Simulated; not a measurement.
# Si2Cu4Mg2Se8Rh4S8, r2SCAN: a self-consistent calculation at fixed positions

Program: an electronic-structure code (development build), plane waves with its own PAW datasets. The cell is a stack of two films. It was generated, and needn't be a real material.

## Input

Lengths are in Å, energies in eV and positions fractional. Keys for the starting density, mixing and convergence are left out.

```yaml
crystal:
  lattice:
    - [6.129468, 0.018974, -0.066245]
    - [0.018529, 5.917779, -0.017812]
    - [-0.155746, -0.042882, 14.925453]
  atoms:
    - { symbol: Si, position: [0.153238, 0.17049, 0.24782] }
    - { symbol: Si, position: [0.51136, 0.67243, 0.57953] }
    - { symbol: Cu, position: [0.018917, 0.680066, 0.414411] }
    - { symbol: Cu, position: [0.646638, 0.175455, 0.402906] }
    - { symbol: Cu, position: [0.006244, 0.666816, 0.083123] }
    - { symbol: Cu, position: [0.657868, 0.157316, 0.087736] }
    - { symbol: Mg, position: [0.484228, 0.679737, 0.254238] }
    - { symbol: Mg, position: [0.179745, 0.187787, 0.568185] }
    - { symbol: Se, position: [0.00451, 0.298468, 0.40296] }
    - { symbol: Se, position: [0.682217, 0.796999, 0.420962] }
    - { symbol: Se, position: [0.000845, 0.283613, 0.09832] }
    - { symbol: Se, position: [0.665217, 0.816171, 0.082667] }
    - { symbol: Se, position: [0.148626, 0.828666, 0.246805] }
    - { symbol: Se, position: [0.532728, 0.319206, 0.569791] }
    - { symbol: Se, position: [0.473668, 0.295996, 0.248152] }
    - { symbol: Se, position: [0.199897, 0.78615, 0.569474] }
    - { symbol: Rh, position: [0.403441, 0.799552, 0.910847] }
    - { symbol: Rh, position: [0.908078, 0.774573, 0.743076] }
    - { symbol: Rh, position: [0.893354, 0.292665, 0.901705] }
    - { symbol: Rh, position: [0.408032, 0.31267, 0.736524] }
    - { symbol: S, position: [0.785137, 0.166956, 0.704393] }
    - { symbol: S, position: [0.513431, 0.404161, 0.860111] }
    - { symbol: S, position: [0.268513, 0.897341, 0.772488] }
    - { symbol: S, position: [0.037236, 0.690255, 0.938098] }
    - { symbol: S, position: [0.031665, 0.40846, 0.77921] }
    - { symbol: S, position: [0.27641, 0.185675, 0.940783] }
    - { symbol: S, position: [0.516351, 0.681003, 0.712246] }
    - { symbol: S, position: [0.78367, 0.917244, 0.861913] }
kpoints:
  mp_grid: { grid: [3, 3, 2], shift: [0.5, 0.5, 0.0] }
magnetization:
  spin_polarized: false
scf:
  occupations: { method: fermi_dirac }
  lower_state_search: "off"
hamiltonian:
  pseudopotentials: { kind: paw }
  xc: r2scan
basis:
  ecutwfc: 500
```

## Result

- Free energy: -108388.5821 eV per cell, -3871.0208 eV per atom (its zero depends on the PAW datasets)
- Energy extrapolated to zero smearing: -108388.3944 eV per cell
- Valence electrons: 348
- k-points at the start of the run: 10
- Spin: not polarised

Electrons near each atom are the smooth valence density's integral over a sphere (radii in Å: Si 1.40, Cu 1.40, Mg 1.40, Se 1.40, Rh 1.40, S 1.32). The spheres may overlap, only waves up to 11 Å⁻¹ are summed, and the values aren't ionic charges.

| Atom | Electrons |
|---|---|
| Si 1 | 3.94 |
| Si 2 | 4.47 |
| Cu 3 | 18.74 |
| Cu 4 | 18.59 |
| Cu 5 | 18.83 |
| Cu 6 | 18.92 |
| Mg 7 | 9.23 |
| Mg 8 | 9.10 |
| Se 9 | 15.18 |
| Se 10 | 15.25 |
| Se 11 | 15.20 |
| Se 12 | 15.44 |
| Se 13 | 15.48 |
| Se 14 | 15.46 |
| Se 15 | 15.41 |
| Se 16 | 15.46 |
| Rh 17 | 16.28 |
| Rh 18 | 16.61 |
| Rh 19 | 16.45 |
| Rh 20 | 16.78 |
| S 21 | 5.31 |
| S 22 | 5.77 |
| S 23 | 5.53 |
| S 24 | 5.42 |
| S 25 | 5.61 |
| S 26 | 5.27 |
| S 27 | 5.84 |
| S 28 | 5.61 |

Long-wave Fourier components of the smooth valence density, as its integral over the cell times exp(-iG·r), in electrons:

| h k l | d, Å | Re | Im |
|---|---|---|---|
| 0 0 1 | 14.923 | 2.74 | -11.3 |
| 0 0 2 | 7.461 | 10.4 | 8.09 |
| 1 0 0 | 6.128 | 8.76 | 14.8 |
| 0 1 0 | 5.918 | 1.30 | 0.68 |
| 1 0 -1 | 5.712 | -5.24 | 22.7 |
| 1 0 1 | 5.627 | 24.8 | 6.13 |
| 0 1 -1 | 5.512 | 2.71 | 9.48 |
| 0 1 1 | 5.490 | 6.57 | -1.64 |
| 0 0 3 | 4.974 | -9.76 | -48.1 |
| 1 0 -2 | 4.786 | 31.2 | 13.7 |
| 1 0 2 | 4.687 | 8.74 | 30.9 |
| 0 1 -2 | 4.650 | 8.87 | 1.63 |
| 0 1 2 | 4.623 | 1.74 | -2.25 |
| 1 1 0 | 4.270 | 4.32 | 43.2 |

This state isn't known to be the ground state.
